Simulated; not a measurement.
# NiSb2O6, PBE +U: a self-consistent calculation at fixed positions

Program: an electronic-structure code (development build), plane waves with its own PAW datasets. The cell is a known structure type with other elements put in, at an estimated volume. It was generated, and needn't be a real material.

## Input

Lengths are in Å, energies in eV and positions fractional. Keys for the starting density, mixing and convergence are left out.

```yaml
crystal:
  lattice:
    - [5.173854, 0.0, 0.0]
    - [-2.586922, 4.480686, 0.0]
    - [0.0, 0.0, 4.633532]
  atoms:
    - { symbol: Ni, position: [0.0, 0.0, 0.0] }
    - { symbol: Sb, position: [0.33333, 0.66667, 0.5] }
    - { symbol: Sb, position: [0.66667, 0.33333, 0.5] }
    - { symbol: O, position: [0.3565, 0.0, 0.2677] }
    - { symbol: O, position: [0.0, 0.3565, 0.2677] }
    - { symbol: O, position: [0.6435, 0.6435, 0.2677] }
    - { symbol: O, position: [0.0, 0.6435, 0.7323] }
    - { symbol: O, position: [0.6435, 0.0, 0.7323] }
    - { symbol: O, position: [0.3565, 0.3565, 0.7323] }
kpoints:
  mp_grid: { grid: [4, 4, 4], shift: [0.0, 0.0, 0.5] }
magnetization:
  spin_polarized: true
scf:
  occupations: { method: cold, width: 0.1652 }
hamiltonian:
  pseudopotentials: { kind: paw }
  xc: pbe
  hubbard:
    projectors: all-electron-ortho-atomic
    sites: [{ species: Ni, l: d, u: 3.4, j: 0.99 }]
    double_counting: amf
basis:
  ecutwfc: 420
```

## Result

- Free energy: -22209.7128 eV per cell, -2467.7459 eV per atom (its zero depends on the PAW datasets)
- Energy extrapolated to zero smearing: -22209.7128 eV per cell
- Valence electrons: 84
- k-points at the start of the run: 32 (the crystal's symmetry wasn't imposed)
- Spin: collinear
- Total spin moment of the cell: about -2.0 μB

Electrons near each atom are the smooth valence density's integral over a sphere (radii in Å: Ni 1.38, Sb 1.40, O 0.95). The spheres may overlap, only waves up to 11 Å⁻¹ are summed, and the values aren't ionic charges. The spin moments are the program's own, from other spheres that don't overlap.

| Atom | Electrons | Spin moment, μB |
|---|---|---|
| Ni 1 | 16.85 | -1.75 |
| Sb 2 | 14.06 | 0.00 |
| Sb 3 | 14.06 | 0.00 |
| O 4 | 5.76 | -0.03 |
| O 5 | 5.76 | -0.03 |
| O 6 | 5.76 | -0.03 |
| O 7 | 5.76 | -0.03 |
| O 8 | 5.76 | -0.03 |
| O 9 | 5.76 | -0.03 |

Eigenvalues of the Hubbard occupation matrices (spin up; spin down):

- Ni 1 3d: 0.11 0.11 1.00 1.00 1.00; 0.99 0.99 1.00 1.00 1.00

Long-wave Fourier components of the smooth valence density, as its integral over the cell times exp(-iG·r), in electrons:

| h k l | d, Å | Re | Im |
|---|---|---|---|
| 0 0 1 | 4.633 | -10.7 | 0.00 |
| 1 0 0 | 4.481 | 1.67 | 0.00 |
| 1 -1 0 | 4.481 | 1.67 | 0.00 |
| 0 1 0 | 4.481 | 1.67 | 0.00 |
| 1 0 1 | 3.221 | 23.1 | 0.00 |
| 1 0 -1 | 3.221 | 23.1 | 0.00 |
| 1 -1 1 | 3.221 | 23.1 | 0.00 |
| 1 -1 -1 | 3.221 | 23.1 | 0.00 |
| 0 1 1 | 3.221 | 23.1 | 0.00 |
| 0 1 -1 | 3.221 | 23.1 | 0.00 |
| 2 -1 0 | 2.587 | 15.9 | 0.00 |
| 1 1 0 | 2.587 | 15.9 | 0.00 |
| 1 -2 0 | 2.587 | 15.9 | 0.00 |
| 0 0 2 | 2.317 | 4.68 | 0.00 |

This state isn't known to be the ground state.
